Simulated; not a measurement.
# Pb2CoTeO6, r2SCAN: a self-consistent calculation at fixed positions

Program: an electronic-structure code (development build), plane waves with its own PAW datasets. The cell is strained, with displaced atoms. It was generated, and needn't be a real material.

## Input

Lengths are in Å, energies in eV and positions fractional. Keys for the starting density, mixing and convergence are left out.

```yaml
crystal:
  lattice:
    - [-2.876412, 2.89271, 3.86549]
    - [2.807033, -2.990728, 3.885748]
    - [2.773165, 2.887481, -3.934821]
  atoms:
    - { symbol: Pb, position: [0.273624, 0.750854, 0.497801] }
    - { symbol: Pb, position: [0.747625, 0.243731, 0.491064] }
    - { symbol: Co, position: [0.977906, 0.992129, 0.970692] }
    - { symbol: Te, position: [0.521737, 0.510357, 0.991735] }
    - { symbol: O, position: [0.279892, 0.286175, 0.54299] }
    - { symbol: O, position: [0.270427, 0.711872, 0.013277] }
    - { symbol: O, position: [0.72368, 0.712044, 0.451513] }
    - { symbol: O, position: [0.727664, 0.245555, 0.990856] }
    - { symbol: O, position: [0.251085, 0.236889, 0.003531] }
    - { symbol: O, position: [0.77819, 0.773614, 0.019685] }
kpoints:
  mp_grid: { grid: [4, 4, 5], shift: [0.5, 0.0, 0.5] }
magnetization:
  spin_polarized: false
scf:
  occupations: { method: fermi_dirac, width: 0.0208 }
  lower_state_search: "off"
hamiltonian:
  pseudopotentials: { kind: paw }
  xc: r2scan
total_charge: -1
basis:
  ecutwfc: 500
```

## Result

- Free energy: -39359.5250 eV per cell, -3935.9525 eV per atom (its zero depends on the PAW datasets)
- Energy extrapolated to zero smearing: -39359.5230 eV per cell
- Valence electrons: 98
- k-points at the start of the run: 40
- Spin: not polarised

Electrons near each atom are the smooth valence density's integral over a sphere (radii in Å: Pb 1.40, Co 1.39, Te 1.40, O 0.95). The spheres may overlap, only waves up to 11 Å⁻¹ are summed, and the values aren't ionic charges.

| Atom | Electrons |
|---|---|
| Pb 1 | 11.85 |
| Pb 2 | 11.82 |
| Co 3 | 17.24 |
| Te 4 | 15.88 |
| O 5 | 5.88 |
| O 6 | 5.81 |
| O 7 | 5.86 |
| O 8 | 5.78 |
| O 9 | 5.73 |
| O 10 | 5.86 |

Long-wave Fourier components of the smooth valence density, as its integral over the cell times exp(-iG·r), in electrons:

| h k l | d, Å | Re | Im |
|---|---|---|---|
| 0 1 -1 | 4.688 | 0.76 | -0.90 |
| 1 0 0 | 4.576 | -1.44 | 3.62 |
| 1 0 -1 | 4.566 | 2.57 | 1.38 |
| 0 1 0 | 4.487 | 0.80 | 1.24 |
| 1 -1 0 | 4.088 | 17.3 | 2.54 |
| 0 0 1 | 3.940 | 17.0 | 1.46 |
| 1 1 -1 | 3.874 | 16.4 | 0.67 |
| 1 -1 1 | 2.888 | 26.8 | 2.49 |
| 0 2 -1 | 2.818 | 26.6 | -5.04 |
| 2 0 -1 | 2.806 | 25.5 | -3.50 |
| 1 1 -2 | 2.805 | 25.3 | -4.85 |
| 1 -1 -1 | 2.788 | 26.3 | -2.46 |
| 1 1 0 | 2.722 | 25.7 | 2.19 |
| 1 -2 1 | 2.479 | 6.43 | 1.26 |

This state isn't known to be the ground state.
